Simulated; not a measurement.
# Rb2Br6Li, r2SCAN: a self-consistent calculation at fixed positions

Program: an electronic-structure code (development build), plane waves with its own PAW datasets. The cell is disordered. It was generated, and needn't be a real material.

## Input

Lengths are in Å, energies in eV and positions fractional. Keys for the starting density, mixing and convergence are left out.

```yaml
crystal:
  lattice:
    - [7.17212, -0.141088, -0.125421]
    - [1.298549, 6.727243, 0.507474]
    - [1.486083, 0.102027, 6.396361]
  atoms:
    - { symbol: Rb, position: [0.571359, 0.449678, 0.004079] }
    - { symbol: Rb, position: [0.053328, 0.571493, 0.030259] }
    - { symbol: Br, position: [0.068435, 0.085084, 0.398123] }
    - { symbol: Br, position: [0.94775, 0.443884, 0.568778] }
    - { symbol: Br, position: [0.421168, 0.987198, 0.239309] }
    - { symbol: Br, position: [0.597549, 0.670523, 0.484078] }
    - { symbol: Br, position: [0.104059, 0.071251, 0.896932] }
    - { symbol: Br, position: [0.718395, 0.075882, 0.369764] }
    - { symbol: Li, position: [0.713214, 0.957607, 0.877977] }
kpoints:
  mp_grid: { grid: [3, 3, 3], shift: [0.5, 0.0, 0.5] }
magnetization:
  spin_polarized: false
scf:
  occupations: { method: fermi_dirac }
  lower_state_search: "off"
hamiltonian:
  pseudopotentials: { kind: paw }
  xc: r2scan
basis:
  ecutwfc: 500
```

## Result

- Free energy: -23523.3556 eV per cell, -2613.7062 eV per atom (its zero depends on the PAW datasets)
- Energy extrapolated to zero smearing: -23523.2838 eV per cell
- Valence electrons: 63
- k-points at the start of the run: 14
- Spin: not polarised

Electrons near each atom are the smooth valence density's integral over a sphere (radii in Å: Rb 1.40, Br 1.40, Li 1.40). The spheres may overlap, only waves up to 11 Å⁻¹ are summed, and the values aren't ionic charges.

| Atom | Electrons |
|---|---|
| Rb 1 | 7.45 |
| Rb 2 | 7.44 |
| Br 3 | 6.06 |
| Br 4 | 6.06 |
| Br 5 | 6.11 |
| Br 6 | 6.07 |
| Br 7 | 6.08 |
| Br 8 | 6.06 |
| Li 9 | 2.19 |

Long-wave Fourier components of the smooth valence density, as its integral over the cell times exp(-iG·r), in electrons:

| h k l | d, Å | Re | Im |
|---|---|---|---|
| 1 0 0 | 6.941 | 4.47 | 5.33 |
| 0 1 0 | 6.739 | 1.98 | -3.17 |
| 0 0 1 | 6.392 | 1.13 | -7.85 |
| 1 1 0 | 5.231 | -1.34 | -9.92 |
| 1 0 1 | 5.226 | -0.49 | -0.62 |
| 0 1 1 | 4.883 | -5.73 | -7.13 |
| 1 1 1 | 4.572 | 4.98 | 9.72 |
| 1 -1 0 | 4.518 | 0.07 | 0.61 |
| 0 1 -1 | 4.426 | -4.96 | 6.56 |
| 1 0 -1 | 4.309 | -0.07 | -11.4 |
| 1 -1 1 | 3.796 | 0.22 | -3.57 |
| 1 1 -1 | 3.671 | 1.63 | 6.15 |
| 1 -1 -1 | 3.591 | 0.16 | -11.6 |
| 2 0 0 | 3.471 | 11.5 | -13.7 |

This state isn't known to be the ground state.
